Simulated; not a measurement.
# Ga3YbB2, a composed functional: a self-consistent calculation at fixed positions

Program: an electronic-structure code (development build), plane waves with its own PAW datasets. The cell is a known structure type with other elements put in, then strained and with its atoms displaced. It was generated, and needn't be a real material.

## Input

Lengths are in Å, energies in eV and positions fractional. Keys for the starting density, mixing and convergence are left out.

```yaml
crystal:
  lattice:
    - [5.234116, 0.005561, 0.010227]
    - [-2.612242, 4.573387, -0.114191]
    - [0.006195, -0.076304, 3.258965]
  atoms:
    - { symbol: Ga, position: [0.479405, 0.023955, 0.390027] }
    - { symbol: Ga, position: [0.492232, 0.549539, 0.544487] }
    - { symbol: Ga, position: [0.95847, 0.445092, 0.512896] }
    - { symbol: Yb, position: [0.010698, 0.99896, 0.959247] }
    - { symbol: B, position: [0.376936, 0.673554, 0.925722] }
    - { symbol: B, position: [0.674331, 0.407465, 0.926637] }
kpoints:
  mp_grid: { grid: [4, 4, 6], shift: [0.0, 0.0, 0.0] }
magnetization:
  spin_polarized: false
scf:
  occupations: { method: tetrahedron }
  lower_state_search: "off"
hamiltonian:
  pseudopotentials: { kind: paw }
  xc: { exchange: rpbe, correlation: lda }
basis:
  ecutwfc: 420
```

## Result

- Free energy: -25672.9673 eV per cell, -4278.8279 eV per atom (its zero depends on the PAW datasets)
- Valence electrons: 69
- k-points at the start of the run: 52
- Spin: not polarised

Electrons near each atom are the smooth valence density's integral over a sphere (radii in Å: Ga 1.40, Yb 1.40, B 1.15). The spheres may overlap, only waves up to 11 Å⁻¹ are summed, and the values aren't ionic charges.

| Atom | Electrons |
|---|---|
| Ga 1 | 12.45 |
| Ga 2 | 13.22 |
| Ga 3 | 12.59 |
| Yb 4 | 22.26 |
| B 5 | 3.37 |
| B 6 | 3.06 |

Long-wave Fourier components of the smooth valence density, as its integral over the cell times exp(-iG·r), in electrons:

| h k l | d, Å | Re | Im |
|---|---|---|---|
| 0 1 0 | 4.572 | 7.22 | -1.09 |
| 1 0 0 | 4.547 | 6.11 | -0.06 |
| 1 -1 0 | 4.538 | 7.83 | 0.17 |
| 0 0 1 | 3.256 | -6.31 | 3.24 |
| 0 1 -1 | 2.714 | 24.4 | 7.13 |
| 1 -1 1 | 2.680 | 19.4 | 7.50 |
| 1 0 -1 | 2.673 | 20.6 | -8.61 |
| 1 1 0 | 2.637 | 10.0 | -8.78 |
| 1 -2 0 | 2.631 | 10.4 | -12.9 |
| 1 0 1 | 2.623 | 19.1 | 5.10 |
| 2 -1 0 | 2.617 | 8.75 | -3.81 |
| 1 -1 -1 | 2.613 | 23.2 | -13.2 |
| 0 1 1 | 2.595 | 20.7 | -3.25 |
| 0 2 0 | 2.286 | 32.8 | -1.66 |

This state isn't known to be the ground state.
